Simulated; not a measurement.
# K4Ag2As2, a composed functional: a self-consistent calculation at fixed positions

Program: an electronic-structure code (development build), plane waves with its own PAW datasets. The cell is a known structure type with other elements put in, then strained and with its atoms displaced. It was generated, and needn't be a real material.

## Input

Lengths are in Å, energies in eV and positions fractional. Keys for the starting density, mixing and convergence are left out.

```yaml
crystal:
  lattice:
    - [5.026831, 4.168922, -0.072628]
    - [5.049195, -4.195631, -0.165811]
    - [0.151635, -0.070774, -6.41484]
  atoms:
    - { symbol: K, position: [0.664776, 0.961867, 0.723768] }
    - { symbol: K, position: [0.316102, 0.046081, 0.229584] }
    - { symbol: K, position: [0.957151, 0.667288, 0.273422] }
    - { symbol: K, position: [0.034122, 0.312127, 0.772464] }
    - { symbol: Ag, position: [0.494907, 0.494522, 0.003141] }
    - { symbol: Ag, position: [0.495531, 0.514898, 0.489541] }
    - { symbol: As, position: [0.21661, 0.797836, 0.755315] }
    - { symbol: As, position: [0.776911, 0.232171, 0.24272] }
kpoints:
  mp_grid: { grid: [2, 2, 2], shift: [0, 0, 0] }
magnetization:
  spin_polarized: false
scf:
  occupations: { method: gaussian, width: 0.0112 }
hamiltonian:
  pseudopotentials: { kind: paw }
  xc:
    exchange: pbe
    correlation: pbe
    exx: { coeff: 0.374, omega: 0.119 }
basis:
  ecutwfc: 420
```

## Result

The hybrid ran on the mesh above. Its free energy and density were then corrected to a 3×3×3 mesh, by adding the change that a PBE run showed between the two meshes.

- Free energy: -31065.9151 eV per cell, -3883.2394 eV per atom (its zero depends on the PAW datasets)
- Valence electrons: 104
- k-points at the start of the run: 8
- Spin: not polarised

Electrons near each atom are the smooth valence density's integral over a sphere (radii in Å: K 1.40, Ag 1.40, As 1.40). The spheres may overlap, only waves up to 11 Å⁻¹ are summed, and the values aren't ionic charges.

| Atom | Electrons |
|---|---|
| K 1 | 7.83 |
| K 2 | 7.83 |
| K 3 | 7.83 |
| K 4 | 7.82 |
| Ag 5 | 17.96 |
| Ag 6 | 17.92 |
| As 7 | 13.85 |
| As 8 | 13.89 |

Long-wave Fourier components of the smooth valence density, as the integral over the cell of the density times exp(-iG·r), in electrons:

| h k l | d, Å | Re | Im |
|---|---|---|---|
| 0 1 0 | 6.447 | -20.8 | -0.29 |
| 1 0 0 | 6.419 | -21.5 | -0.95 |
| 0 0 1 | 6.408 | 0.81 | -1.49 |
| 1 1 0 | 5.034 | 40.2 | -3.05 |
| 0 1 1 | 4.656 | -16.3 | 0.08 |
| 1 0 1 | 4.565 | 16.6 | -0.82 |
| 1 0 -1 | 4.505 | -15.8 | -3.32 |
| 0 1 -1 | 4.441 | 15.9 | -8.78 |
| 1 -1 0 | 4.181 | 2.51 | -0.90 |
| 1 1 1 | 4.053 | 1.97 | -1.54 |
| 1 1 -1 | 3.871 | 0.60 | -0.04 |
| 1 -1 -1 | 3.538 | 13.1 | -1.06 |
| 1 -1 1 | 3.467 | -13.8 | -2.50 |
| 0 2 0 | 3.224 | 10.3 | 0.74 |

This state isn't known to be the ground state.
